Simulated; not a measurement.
# Mn2Ge2O6, r2SCAN +U: a self-consistent calculation at fixed positions

Program: an electronic-structure code (development build), plane waves with its own PAW datasets. The cell is strained, with displaced atoms. It was generated, and needn't be a real material.

## Input

Lengths are in Å, energies in eV and positions fractional. Keys for the starting density, mixing and convergence are left out.

```yaml
crystal:
  lattice:
    - [5.024614, 0.024486, 0.039561]
    - [-2.491102, 4.378001, -0.026826]
    - [-2.467572, 1.443425, 4.784166]
  atoms:
    - { symbol: Mn, position: [0.369778, 0.62948, 0.106581], spin: 4.5 }
    - { symbol: Mn, position: [0.642038, 0.381157, 0.917229], spin: -4.5 }
    - { symbol: Ge, position: [0.152455, 0.839427, 0.481631] }
    - { symbol: Ge, position: [0.829223, 0.148257, 0.534701] }
    - { symbol: O, position: [0.552534, 0.776085, 0.738194] }
    - { symbol: O, position: [0.213973, 0.055302, 0.70418] }
    - { symbol: O, position: [0.951072, 0.458719, 0.728208] }
    - { symbol: O, position: [0.444302, 0.225329, 0.263469] }
    - { symbol: O, position: [0.753583, 0.934629, 0.288442] }
    - { symbol: O, position: [0.036627, 0.555613, 0.278043] }
kpoints:
  mp_grid: { grid: [4, 4, 4], shift: [0.0, 0.0, 0.0] }
magnetization:
  spin_polarized: true
scf:
  occupations: { method: methfessel_paxton, width: 0.0989 }
hamiltonian:
  pseudopotentials: { kind: paw }
  xc: r2scan
  hubbard:
    projectors: all-electron-ortho-atomic
    sites:
      - { species: Mn, l: d, u_eff: 6.22 }
      - { species: O, l: p, u_eff: 0.0 }
    v: [{ species: [Mn, O], l: [d, p], v: 0.31, r_cut: 2.361 }]
basis:
  ecutwfc: 500
```

## Result

- Free energy: -19826.2216 eV per cell, -1982.6222 eV per atom (its zero depends on the PAW datasets)
- Energy extrapolated to zero smearing: -19826.2216 eV per cell
- Valence electrons: 94
- k-points at the start of the run: 36
- Spin: collinear
- Total spin moment of the cell: about 0.0 μB

Electrons near each atom are the smooth valence density's integral over a sphere (radii in Å: Mn 1.40, Ge 1.40, O 0.95). The spheres may overlap, only waves up to 11 Å⁻¹ are summed, and the values aren't ionic charges. The spin moments are the program's own, from other spheres that don't overlap.

| Atom | Electrons | Spin moment, μB |
|---|---|---|
| Mn 1 | 14.32 | 4.07 |
| Mn 2 | 14.25 | -4.09 |
| Ge 3 | 14.12 | 0.00 |
| Ge 4 | 13.97 | 0.00 |
| O 5 | 5.82 | -0.01 |
| O 6 | 5.82 | 0.00 |
| O 7 | 5.81 | -0.01 |
| O 8 | 5.80 | 0.01 |
| O 9 | 5.82 | 0.01 |
| O 10 | 5.80 | 0.00 |

Long-wave Fourier components of the smooth valence density, as its integral over the cell times exp(-iG·r), in electrons:

| h k l | d, Å | Re | Im |
|---|---|---|---|
| 0 0 1 | 4.806 | -7.41 | -0.45 |
| 1 0 0 | 4.204 | -2.64 | 1.69 |
| 0 1 0 | 4.204 | -3.22 | 1.81 |
| 1 -1 -1 | 4.141 | -0.69 | -0.27 |
| 1 -1 0 | 3.745 | -13.3 | -0.63 |
| 0 1 1 | 3.744 | -17.7 | 0.45 |
| 1 0 -1 | 3.723 | -15.4 | -1.63 |
| 1 0 1 | 2.800 | -28.9 | 2.99 |
| 0 1 -1 | 2.790 | -30.0 | -1.93 |
| 1 -1 -2 | 2.753 | -25.2 | -3.27 |
| 1 1 0 | 2.540 | 23.1 | 0.11 |
| 1 -2 -1 | 2.518 | 24.3 | 1.77 |
| 2 -1 -1 | 2.512 | 25.5 | 2.12 |
| 1 -1 1 | 2.419 | 12.0 | -0.35 |

This state isn't known to be the ground state.
